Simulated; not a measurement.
# Pt4Ba2Zr8, r2SCAN: a self-consistent calculation at fixed positions

Program: an electronic-structure code (development build), plane waves with its own PAW datasets. The cell is a known structure type with other elements put in, at an estimated volume. It was generated, and needn't be a real material.

## Input

Lengths are in Å, energies in eV and positions fractional. Keys for the starting density, mixing and convergence are left out.

```yaml
crystal:
  lattice:
    - [7.750973, 0.0, 0.0]
    - [0.0, 7.750973, 0.0]
    - [0.0, 0.0, 4.131433]
  atoms:
    - { symbol: Pt, position: [0.27762, 0.27762, 0.0] }
    - { symbol: Pt, position: [0.22238, 0.77762, 0.5] }
    - { symbol: Pt, position: [0.72238, 0.72238, 0.0] }
    - { symbol: Pt, position: [0.77762, 0.22238, 0.5] }
    - { symbol: Ba, position: [0.0, 0.0, 0.0] }
    - { symbol: Ba, position: [0.5, 0.5, 0.5] }
    - { symbol: Zr, position: [0.84349, 0.4097, 0.0] }
    - { symbol: Zr, position: [0.0903, 0.34349, 0.5] }
    - { symbol: Zr, position: [0.15651, 0.5903, 0.0] }
    - { symbol: Zr, position: [0.9097, 0.65651, 0.5] }
    - { symbol: Zr, position: [0.34349, 0.0903, 0.5] }
    - { symbol: Zr, position: [0.5903, 0.15651, 0.0] }
    - { symbol: Zr, position: [0.65651, 0.9097, 0.5] }
    - { symbol: Zr, position: [0.4097, 0.84349, 0.0] }
kpoints:
  mp_grid: { grid: [3, 3, 4], shift: [0.0, 0.0, 0.5] }
magnetization:
  spin_polarized: false
scf:
  occupations: { method: fermi_dirac }
  lower_state_search: "off"
hamiltonian:
  pseudopotentials: { kind: paw }
  xc: r2scan
basis:
  ecutwfc: 500
```

## Result

- Free energy: -95631.5436 eV per cell, -6830.8245 eV per atom (its zero depends on the PAW datasets)
- Energy extrapolated to zero smearing: -95631.3733 eV per cell
- Valence electrons: 188
- k-points at the start of the run: 6
- Spin: not polarised

Electrons near each atom are the smooth valence density's integral over a sphere (radii in Å: Pt 1.40, Ba 1.40, Zr 1.40). The spheres may overlap, only waves up to 11 Å⁻¹ are summed, and the values aren't ionic charges.

| Atom | Electrons |
|---|---|
| Pt 1 | 17.67 |
| Pt 2 | 17.67 |
| Pt 3 | 17.67 |
| Pt 4 | 17.67 |
| Ba 5 | 7.66 |
| Ba 6 | 7.66 |
| Zr 7 | 10.75 |
| Zr 8 | 10.75 |
| Zr 9 | 10.75 |
| Zr 10 | 10.75 |
| Zr 11 | 10.75 |
| Zr 12 | 10.75 |
| Zr 13 | 10.75 |
| Zr 14 | 10.75 |

Long-wave Fourier components of the smooth valence density, as its integral over the cell times exp(-iG·r), in electrons:

| h k l | d, Å | Re | Im |
|---|---|---|---|
| 1 1 0 | 5.481 | -19.8 | 0.00 |
| 1 -1 0 | 5.481 | -19.8 | 0.00 |
| 0 2 0 | 3.876 | -38.1 | 0.00 |
| 2 0 0 | 3.876 | -38.1 | 0.00 |
| 0 1 1 | 3.646 | -7.82 | 0.00 |
| 0 1 -1 | 3.646 | -7.82 | 0.00 |
| 1 0 1 | 3.646 | -7.82 | 0.00 |
| 1 0 -1 | 3.646 | -7.82 | 0.00 |
| 1 2 0 | 3.466 | 9.29 | 0.00 |
| 1 -2 0 | 3.466 | -9.29 | 0.00 |
| 2 1 0 | 3.466 | 9.29 | 0.00 |
| 2 -1 0 | 3.466 | -9.29 | 0.00 |
| 1 1 1 | 3.299 | -22.2 | 0.00 |
| 1 1 -1 | 3.299 | -22.2 | 0.00 |

This state isn't known to be the ground state.
